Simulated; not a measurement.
# Sn4Cu4La2, r2SCAN +U: a self-consistent calculation at fixed positions

Program: an electronic-structure code (development build), plane waves with its own PAW datasets. The cell is a crystal's, with a point defect. It was generated, and needn't be a real material.

## Input

Lengths are in Å, energies in eV and positions fractional. Keys for the starting density, mixing and convergence are left out.

```yaml
crystal:
  lattice:
    - [4.577715, 0.003453, 0.019256]
    - [0.003453, 4.516556, 0.001173]
    - [0.045333, 0.002761, 10.700578]
  atoms:
    - { symbol: Sn, position: [0.991769, 0.491635, 0.879626] }
    - { symbol: Sn, position: [0.493681, 0.004222, 0.121862] }
    - { symbol: Cu, position: [0.998324, 0.506569, 0.633763] }
    - { symbol: Cu, position: [0.49378, 0.001866, 0.367406] }
    - { symbol: La, position: [0.004028, 0.494597, 0.240307] }
    - { symbol: La, position: [0.508218, 0.997141, 0.759523] }
    - { symbol: Cu, position: [0.995808, 0.010791, 0.499087] }
    - { symbol: Sn, position: [0.511343, 0.495011, 0.499232] }
    - { symbol: Sn, position: [0.998082, 0.000641, 0.999276] }
    - { symbol: Cu, position: [0.507513, 0.502763, 0.007096] }
kpoints:
  mp_grid: { grid: [4, 4, 2], shift: [0.5, 0.5, 0.5] }
magnetization:
  spin_polarized: false
scf:
  occupations: { method: fermi_dirac }
  lower_state_search: "off"
hamiltonian:
  pseudopotentials: { kind: paw }
  xc: r2scan
  hubbard:
    projectors: all-electron-ortho-atomic
    sites: [{ species: Cu, l: d, u_eff: 1.23 }]
basis:
  ecutwfc: 500
```

## Result

- Free energy: -63209.8521 eV per cell, -6320.9852 eV per atom (its zero depends on the PAW datasets)
- Energy extrapolated to zero smearing: -63209.7701 eV per cell
- Valence electrons: 154
- k-points at the start of the run: 16
- Spin: not polarised

Electrons near each atom are the smooth valence density's integral over a sphere (radii in Å: Sn 1.40, Cu 1.40, La 1.40). The spheres may overlap, only waves up to 11 Å⁻¹ are summed, and the values aren't ionic charges.

| Atom | Electrons |
|---|---|
| Sn 1 | 12.61 |
| Sn 2 | 12.61 |
| Cu 3 | 18.49 |
| Cu 4 | 18.52 |
| La 5 | 8.10 |
| La 6 | 8.10 |
| Cu 7 | 18.28 |
| Sn 8 | 12.31 |
| Sn 9 | 12.68 |
| Cu 10 | 18.69 |

Eigenvalues of the Hubbard occupation matrices (for one spin):

- Cu 3 3d: 0.97 0.97 0.98 0.98 0.98
- Cu 4 3d: 0.97 0.97 0.98 0.98 0.98
- Cu 7 3d: 0.98 0.98 0.98 0.98 0.98
- Cu 10 3d: 0.96 0.97 0.97 0.99 0.99

Long-wave Fourier components of the smooth valence density, as its integral over the cell times exp(-iG·r), in electrons:

| h k l | d, Å | Re | Im |
|---|---|---|---|
| 0 0 1 | 10.700 | -4.50 | -0.94 |
| 0 0 2 | 5.350 | 40.1 | -1.14 |
| 1 0 0 | 4.578 | -0.04 | 1.96 |
| 0 1 0 | 4.517 | -0.09 | -1.69 |
| 1 0 1 | 4.221 | -13.8 | 27.3 |
| 1 0 -1 | 4.196 | -10.4 | -27.0 |
| 0 1 1 | 4.162 | -13.2 | -24.9 |
| 0 1 -1 | 4.160 | -11.7 | 26.4 |
| 0 0 3 | 3.567 | 11.0 | -2.48 |
| 1 0 2 | 3.493 | -0.05 | -10.3 |
| 1 0 -2 | 3.464 | 0.10 | 14.0 |
| 0 1 2 | 3.452 | 1.15 | 14.2 |
| 0 1 -2 | 3.450 | -0.97 | -16.4 |
| 1 1 0 | 3.217 | -8.67 | -2.74 |

This state isn't known to be the ground state.
